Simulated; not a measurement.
# Si2Ni2Y, r2SCAN: a self-consistent calculation at fixed positions

Program: an electronic-structure code (development build), plane waves with its own PAW datasets. The cell is a known structure type with other elements put in, at an estimated volume. It was generated, and needn't be a real material.

## Input

Lengths are in Å, energies in eV and positions fractional. Keys for the starting density, mixing and convergence are left out.

```yaml
crystal:
  lattice:
    - [0.0, 3.960337, 0.0]
    - [3.960337, 0.0, 0.0]
    - [1.980169, 1.980169, -4.709934]
  atoms:
    - { symbol: Si, position: [0.3708, 0.3708, 0.2584] }
    - { symbol: Si, position: [0.6292, 0.6292, 0.7416] }
    - { symbol: Ni, position: [0.25, 0.75, 0.5] }
    - { symbol: Ni, position: [0.75, 0.25, 0.5] }
    - { symbol: "Y", position: [0.0, 0.0, 0.0] }
kpoints:
  mp_grid: { grid: [5, 5, 4], shift: [0.5, 0.5, 0.0] }
magnetization:
  spin_polarized: false
scf:
  occupations: { method: fermi_dirac, width: 0.0511 }
  lower_state_search: "off"
hamiltonian:
  pseudopotentials: { kind: paw }
  xc: r2scan
basis:
  ecutwfc: 500
```

## Result

- Free energy: -16832.8472 eV per cell, -3366.5694 eV per atom (its zero depends on the PAW datasets)
- Energy extrapolated to zero smearing: -16832.8329 eV per cell
- Valence electrons: 55
- k-points at the start of the run: 33
- Spin: not polarised

Electrons near each atom are the smooth valence density's integral over a sphere (radii in Å: Si 1.40, Ni 1.38, Y 1.40). The spheres may overlap, only waves up to 11 Å⁻¹ are summed, and the values aren't ionic charges.

| Atom | Electrons |
|---|---|
| Si 1 | 3.81 |
| Si 2 | 3.81 |
| Ni 3 | 18.12 |
| Ni 4 | 18.12 |
| Y 5 | 8.90 |

Long-wave Fourier components of the smooth valence density, as its integral over the cell times exp(-iG·r), in electrons:

| h k l | d, Å | Re | Im |
|---|---|---|---|
| 0 0 1 | 4.710 | -24.4 | 0.00 |
| 0 1 0 | 3.651 | 4.05 | 0.00 |
| 0 1 1 | 3.651 | 4.05 | 0.00 |
| 1 0 0 | 3.651 | 4.05 | 0.00 |
| 1 0 1 | 3.651 | 4.05 | 0.00 |
| 1 1 1 | 2.800 | -19.9 | 0.00 |
| 1 -1 0 | 2.800 | -19.9 | 0.00 |
| 0 1 2 | 2.461 | 4.78 | 0.00 |
| 0 1 -1 | 2.461 | 4.78 | 0.00 |
| 1 0 2 | 2.461 | 4.78 | 0.00 |
| 1 0 -1 | 2.461 | 4.78 | 0.00 |
| 1 1 2 | 2.407 | 27.9 | 0.00 |
| 1 -1 1 | 2.407 | 27.9 | 0.00 |
| 1 -1 -1 | 2.407 | 27.9 | 0.00 |

This state isn't known to be the ground state.
